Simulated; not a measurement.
# N6Ge2, PBE: a self-consistent calculation at fixed positions

Program: an electronic-structure code (development build), plane waves with its own PAW datasets. The cell is a known structure type with other elements put in, at an estimated volume. It was generated, and needn't be a real material.

## Input

Lengths are in Å, energies in eV and positions fractional. Keys for the starting density, mixing and convergence are left out.

```yaml
crystal:
  lattice:
    - [-2.641283, 2.641283, 3.065483]
    - [2.641283, -2.641283, 3.065483]
    - [2.641283, 2.641283, -3.065483]
  atoms:
    - { symbol: "N", position: [0.63594, 0.13594, 0.77188] }
    - { symbol: "N", position: [0.13594, 0.36406, 0.5] }
    - { symbol: "N", position: [0.36406, 0.86406, 0.22812] }
    - { symbol: "N", position: [0.86406, 0.63594, 0.5] }
    - { symbol: Ge, position: [0.0, 0.0, 0.0] }
    - { symbol: Ge, position: [0.5, 0.5, 0.0] }
    - { symbol: "N", position: [0.25, 0.25, 0.0] }
    - { symbol: "N", position: [0.75, 0.75, 0.0] }
kpoints:
  mp_grid: { grid: [5, 5, 5], shift: [0.0, 0.0, 0.0] }
magnetization:
  spin_polarized: false
scf:
  occupations: { method: gaussian, width: 0.013 }
  lower_state_search: "off"
hamiltonian:
  pseudopotentials: { kind: paw }
  xc: pbe
basis:
  ecutwfc: 420
```

## Result

- Free energy: -10870.5090 eV per cell, -1358.8136 eV per atom (its zero depends on the PAW datasets)
- Energy extrapolated to zero smearing: -10870.5084 eV per cell
- Valence electrons: 58
- k-points at the start of the run: 18
- Spin: not polarised

Electrons near each atom are the smooth valence density's integral over a sphere (radii in Å: N 1.02, Ge 1.40). The spheres may overlap, only waves up to 11 Å⁻¹ are summed, and the values aren't ionic charges.

| Atom | Electrons |
|---|---|
| N 1 | 4.46 |
| N 2 | 4.46 |
| N 3 | 4.46 |
| N 4 | 4.46 |
| Ge 5 | 15.95 |
| Ge 6 | 15.95 |
| N 7 | 5.55 |
| N 8 | 5.55 |

Long-wave Fourier components of the smooth valence density, as its integral over the cell times exp(-iG·r), in electrons:

| h k l | d, Å | Re | Im |
|---|---|---|---|
| 0 0 1 | 3.735 | 22.6 | 0.00 |
| 1 -1 0 | 3.735 | 22.6 | 0.00 |
| 1 1 -1 | 3.066 | 25.4 | 0.00 |
| 1 -1 -1 | 2.641 | 22.3 | 0.00 |
| 1 -1 1 | 2.641 | 22.3 | 0.00 |
| 1 1 -2 | 2.370 | 6.79 | 0.00 |
| 2 0 -1 | 2.370 | 6.79 | 0.00 |
| 0 2 -1 | 2.370 | 6.79 | 0.00 |
| 1 1 0 | 2.370 | 6.79 | 0.00 |
| 2 -1 -1 | 2.204 | -6.93 | 0.00 |
| 0 1 1 | 2.204 | 6.93 | 0.00 |
| 0 1 -2 | 2.204 | -6.93 | 0.00 |
| 1 0 1 | 2.204 | -6.93 | 0.00 |
| 1 0 -2 | 2.204 | 6.93 | 0.00 |

This state isn't known to be the ground state.
